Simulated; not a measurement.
# Mo2Zn2O8, PBE: a self-consistent calculation at fixed positions

Program: an electronic-structure code (development build), plane waves with its own PAW datasets. The cell is strained, with displaced atoms. It was generated, and needn't be a real material.

## Input

Lengths are in Å, energies in eV and positions fractional. Keys for the starting density, mixing and convergence are left out.

```yaml
crystal:
  lattice:
    - [4.769052, 0.017998, -0.033385]
    - [0.021982, 5.77874, 0.130545]
    - [-0.061773, 0.111285, 5.210039]
  atoms:
    - { symbol: Mo, position: [0.989722, 0.82665, 0.250449] }
    - { symbol: Mo, position: [0.98707, 0.183551, 0.759066] }
    - { symbol: Zn, position: [0.500868, 0.687372, 0.713323] }
    - { symbol: Zn, position: [0.508291, 0.306662, 0.239073] }
    - { symbol: O, position: [0.280226, 0.614548, 0.384629] }
    - { symbol: O, position: [0.754882, 0.605217, 0.069245] }
    - { symbol: O, position: [0.740604, 0.382769, 0.597787] }
    - { symbol: O, position: [0.256084, 0.378069, 0.878842] }
    - { symbol: O, position: [0.762136, 0.906824, 0.547265] }
    - { symbol: O, position: [0.226282, 0.876596, 0.929284] }
    - { symbol: O, position: [0.234008, 0.120272, 0.475749] }
    - { symbol: O, position: [0.834309, 0.090798, 0.031346] }
kpoints:
  mp_grid: { grid: [4, 3, 4], shift: [0.0, 0.5, 0.0] }
magnetization:
  spin_polarized: false
scf:
  occupations: { method: fermi_dirac }
  lower_state_search: "off"
hamiltonian:
  pseudopotentials: { kind: paw }
  xc: pbe
basis:
  ecutwfc: 420
```

## Result

- Free energy: -21088.2890 eV per cell, -1757.3574 eV per atom (its zero depends on the PAW datasets)
- Energy extrapolated to zero smearing: -21088.2887 eV per cell
- Valence electrons: 100
- k-points at the start of the run: 26
- Spin: not polarised

Electrons near each atom are the smooth valence density's integral over a sphere (radii in Å: Mo 1.40, Zn 1.40, O 0.95). The spheres may overlap, only waves up to 11 Å⁻¹ are summed, and the values aren't ionic charges.

| Atom | Electrons |
|---|---|
| Mo 1 | 12.92 |
| Mo 2 | 14.16 |
| Zn 3 | 11.39 |
| Zn 4 | 11.02 |
| O 5 | 5.61 |
| O 6 | 5.56 |
| O 7 | 5.70 |
| O 8 | 5.66 |
| O 9 | 5.67 |
| O 10 | 5.63 |
| O 11 | 5.66 |
| O 12 | 5.95 |

Long-wave Fourier components of the smooth valence density, as the integral over the cell of the density times exp(-iG·r), in electrons:

| h k l | d, Å | Re | Im |
|---|---|---|---|
| 0 1 0 | 5.774 | 2.74 | -0.77 |
| 0 0 1 | 5.206 | -1.09 | 2.87 |
| 1 0 0 | 4.768 | 3.86 | 1.35 |
| 0 1 1 | 3.954 | 4.27 | -0.97 |
| 0 1 -1 | 3.784 | -3.65 | -1.32 |
| 1 1 0 | 3.692 | 18.8 | -0.75 |
| 1 -1 0 | 3.662 | 18.3 | 1.90 |
| 1 0 -1 | 3.550 | 4.66 | 0.12 |
| 1 0 1 | 3.483 | 5.48 | 0.73 |
| 1 -1 -1 | 3.057 | 27.1 | -1.74 |
| 1 1 1 | 3.030 | 30.1 | 0.55 |
| 1 1 -1 | 2.993 | -26.6 | 1.53 |
| 1 -1 1 | 2.937 | -26.8 | -2.84 |
| 0 2 0 | 2.887 | -15.0 | 0.35 |

This state isn't known to be the ground state.
